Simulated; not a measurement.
# In2C2Ir, a composed functional: a self-consistent calculation at fixed positions

Program: an electronic-structure code (development build), plane waves with its own PAW datasets. The cell is a known structure type with other elements put in, then strained and with its atoms displaced. It was generated, and needn't be a real material.

## Input

Lengths are in Å, energies in eV and positions fractional. Keys for the starting density, mixing and convergence are left out.

```yaml
crystal:
  lattice:
    - [3.697954, -0.031528, -0.007642]
    - [-1.876281, 3.151527, -0.019218]
    - [-0.013163, -0.045825, 6.245853]
  atoms:
    - { symbol: In, position: [0.287299, 0.66264, 0.356362] }
    - { symbol: In, position: [0.647769, 0.254266, 0.616409] }
    - { symbol: C, position: [0.328666, 0.662982, 0.72471] }
    - { symbol: C, position: [0.696184, 0.368306, 0.211496] }
    - { symbol: Ir, position: [0.937948, 0.002828, 0.981831] }
kpoints:
  mp_grid: { grid: [4, 4, 2], shift: [0, 0, 0] }
magnetization:
  spin_polarized: false
scf:
  occupations: { method: fermi_dirac, width: 0.0632 }
hamiltonian:
  pseudopotentials: { kind: paw }
  xc:
    exchange: pbe
    correlation: pbe
    exx: { coeff: 0.311, omega: 0.295 }
basis:
  ecutwfc: 420
```

## Result

The hybrid ran on the mesh above. Its free energy and density were then corrected to a 6×6×3 mesh, by adding the change that a PBE run showed between the two meshes.

- Free energy: -23633.9998 eV per cell, -4726.8000 eV per atom (its zero depends on the PAW datasets)
- Valence electrons: 51
- k-points at the start of the run: 20
- Spin: not polarised

Electrons near each atom are the smooth valence density's integral over a sphere (radii in Å: In 1.40, C 1.06, Ir 1.40). The spheres may overlap, only waves up to 11 Å⁻¹ are summed, and the values aren't ionic charges.

| Atom | Electrons |
|---|---|
| In 1 | 11.93 |
| In 2 | 12.04 |
| C 3 | 3.71 |
| C 4 | 3.58 |
| Ir 5 | 15.61 |

Long-wave Fourier components of the smooth valence density, as its integral over the cell times exp(-iG·r), in electrons:

| h k l | d, Å | Re | Im |
|---|---|---|---|
| 0 0 1 | 6.245 | -0.10 | 0.46 |
| 1 -1 0 | 3.209 | -4.72 | 4.87 |
| 1 0 0 | 3.161 | 1.05 | 2.78 |
| 0 1 0 | 3.135 | 3.11 | -1.00 |
| 0 0 2 | 3.123 | 4.62 | 0.23 |
| 1 -1 1 | 2.859 | 18.8 | 4.31 |
| 1 -1 -1 | 2.850 | 13.3 | 2.04 |
| 1 0 -1 | 2.833 | 18.6 | 5.36 |
| 0 1 -1 | 2.819 | 5.48 | -3.47 |
| 1 0 1 | 2.808 | 7.05 | 3.48 |
| 0 1 1 | 2.785 | 17.5 | 4.79 |
| 1 -1 2 | 2.242 | -0.08 | 3.86 |
| 1 0 -2 | 2.234 | -2.04 | 0.38 |
| 1 -1 -2 | 2.234 | 15.7 | -1.09 |

This state isn't known to be the ground state.
